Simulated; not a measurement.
# LuNi2, r2SCAN: a self-consistent calculation at fixed positions

Program: an electronic-structure code (development build), plane waves with its own PAW datasets. The cell is a known structure type with other elements put in, at an estimated volume. It was generated, and needn't be a real material.

## Input

Lengths are in Å, energies in eV and positions fractional. Keys for the starting density, mixing and convergence are left out.

```yaml
crystal:
  lattice:
    - [3.505846, 0.0, 0.0]
    - [-1.752923, 3.036156, 0.0]
    - [0.0, 0.0, 3.786314]
  atoms:
    - { symbol: Lu, position: [0.0, 0.0, 0.0] }
    - { symbol: Ni, position: [0.3333, 0.6667, 0.5] }
    - { symbol: Ni, position: [0.6666, 0.3333, 0.5] }
kpoints:
  mp_grid: { grid: [6, 6, 5], shift: [0.0, 0.0, 0.5] }
magnetization:
  spin_polarized: false
scf:
  occupations: { method: fermi_dirac }
  lower_state_search: "off"
hamiltonian:
  pseudopotentials: { kind: paw }
  xc: r2scan
basis:
  ecutwfc: 500
```

## Result

- Free energy: -26434.2694 eV per cell, -8811.4231 eV per atom (its zero depends on the PAW datasets)
- Energy extrapolated to zero smearing: -26434.2432 eV per cell
- Valence electrons: 61
- k-points at the start of the run: 39
- Spin: not polarised

Electrons near each atom are the smooth valence density's integral over a sphere (radii in Å: Lu 1.40, Ni 1.38). The spheres may overlap, only waves up to 11 Å⁻¹ are summed, and the values aren't ionic charges.

| Atom | Electrons |
|---|---|
| Lu 1 | 23.03 |
| Ni 2 | 18.89 |
| Ni 3 | 18.89 |

Long-wave Fourier components of the smooth valence density, as its integral over the cell times exp(-iG·r), in electrons:

| h k l | d, Å | Re | Im |
|---|---|---|---|
| 0 0 1 | 3.786 | -10.6 | 0.00 |
| 0 1 0 | 3.036 | 3.62 | 0.00 |
| 1 0 0 | 3.036 | 3.61 | 0.00 |
| 1 -1 0 | 3.036 | 3.61 | 0.00 |
| 0 1 1 | 2.369 | 26.5 | 0.00 |
| 0 1 -1 | 2.369 | 26.5 | 0.00 |
| 1 0 1 | 2.369 | 26.5 | 0.00 |
| 1 0 -1 | 2.369 | 26.5 | 0.00 |
| 1 -1 1 | 2.369 | 26.5 | 0.00 |
| 1 -1 -1 | 2.369 | 26.5 | 0.00 |
| 0 0 2 | 1.893 | 31.6 | 0.00 |
| 1 1 0 | 1.753 | 29.4 | 0.01 |
| 1 -2 0 | 1.753 | 29.4 | 0.01 |
| 2 -1 0 | 1.753 | 29.4 | 0.01 |

This state isn't known to be the ground state.
